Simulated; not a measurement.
# Al3Ba2Si2B, BLYP with spin-orbit coupling: a self-consistent calculation at fixed positions

Program: an electronic-structure code (development build), plane waves with its own PAW datasets. The cell is a crystal's, with a point defect. It was generated, and needn't be a real material.

## Input

Lengths are in Å, energies in eV and positions fractional. Keys for the starting density, mixing and convergence are left out.

```yaml
crystal:
  lattice:
    - [-0.005002, 4.315334, 0.020178]
    - [5.470342, -2.163946, -0.066602]
    - [1.391109, -0.033941, -7.1391]
  atoms:
    - { symbol: Al, position: [0.294475, 0.616205, 0.866118] }
    - { symbol: Al, position: [0.661746, 0.382328, 0.138693] }
    - { symbol: Ba, position: [0.597291, 0.238594, 0.693541] }
    - { symbol: Ba, position: [0.401957, 0.787116, 0.324317] }
    - { symbol: Si, position: [0.079224, 0.161694, 0.34789] }
    - { symbol: Si, position: [0.920535, 0.807157, 0.648456] }
    - { symbol: Al, position: [0.0075, 0.997428, 0.006521] }
    - { symbol: B, position: [0.879297, 0.643749, 0.864979] }
kpoints:
  mp_grid: { grid: [5, 4, 3], shift: [0.5, 0.5, 0.0] }
magnetization:
  noncollinear: true
  spin_orbit: true
scf:
  occupations: { method: gaussian, width: 0.0751 }
hamiltonian:
  pseudopotentials: { kind: paw_fr }
  xc: blyp
basis:
  ecutwfc: 420
```

## Result

- Free energy: -14999.8359 eV per cell, -1874.9795 eV per atom (its zero depends on the PAW datasets)
- Energy extrapolated to zero smearing: -14999.8309 eV per cell
- Valence electrons: 40
- k-points at the start of the run: 30
- Spin: spinor wavefunctions, with every site's spin moment under 0.01 μB

Electrons near each atom are the smooth valence density's integral over a sphere (radii in Å: Al 1.40, Ba 1.40, Si 1.40, B 1.15). The spheres may overlap, only waves up to 11 Å⁻¹ are summed, and the values aren't ionic charges.

| Atom | Electrons |
|---|---|
| Al 1 | 2.35 |
| Al 2 | 2.02 |
| Ba 3 | 7.54 |
| Ba 4 | 7.55 |
| Si 5 | 3.28 |
| Si 6 | 3.97 |
| Al 7 | 1.99 |
| B 8 | 3.37 |

Long-wave Fourier components of the smooth valence density, as its integral over the cell times exp(-iG·r), in electrons:

| h k l | d, Å | Re | Im |
|---|---|---|---|
| 0 0 1 | 7.124 | -3.20 | 2.16 |
| 0 1 0 | 5.356 | 2.14 | 1.97 |
| 0 1 1 | 4.767 | 1.82 | -2.02 |
| 1 -1 0 | 4.003 | -3.36 | -3.18 |
| 1 0 0 | 4.002 | -3.30 | 1.22 |
| 0 1 -1 | 3.919 | -6.55 | 2.47 |
| 1 -1 -1 | 3.622 | -6.24 | -1.34 |
| 1 0 1 | 3.593 | -3.29 | 1.98 |
| 0 0 2 | 3.562 | -6.78 | 2.49 |
| 1 0 -1 | 3.394 | 7.91 | -0.05 |
| 1 -1 1 | 3.371 | 8.56 | -1.11 |
| 0 1 2 | 3.287 | -5.71 | 0.20 |
| 1 -1 -2 | 2.779 | 5.92 | 1.33 |
| 1 0 2 | 2.753 | 5.81 | 0.34 |

This state isn't known to be the ground state.
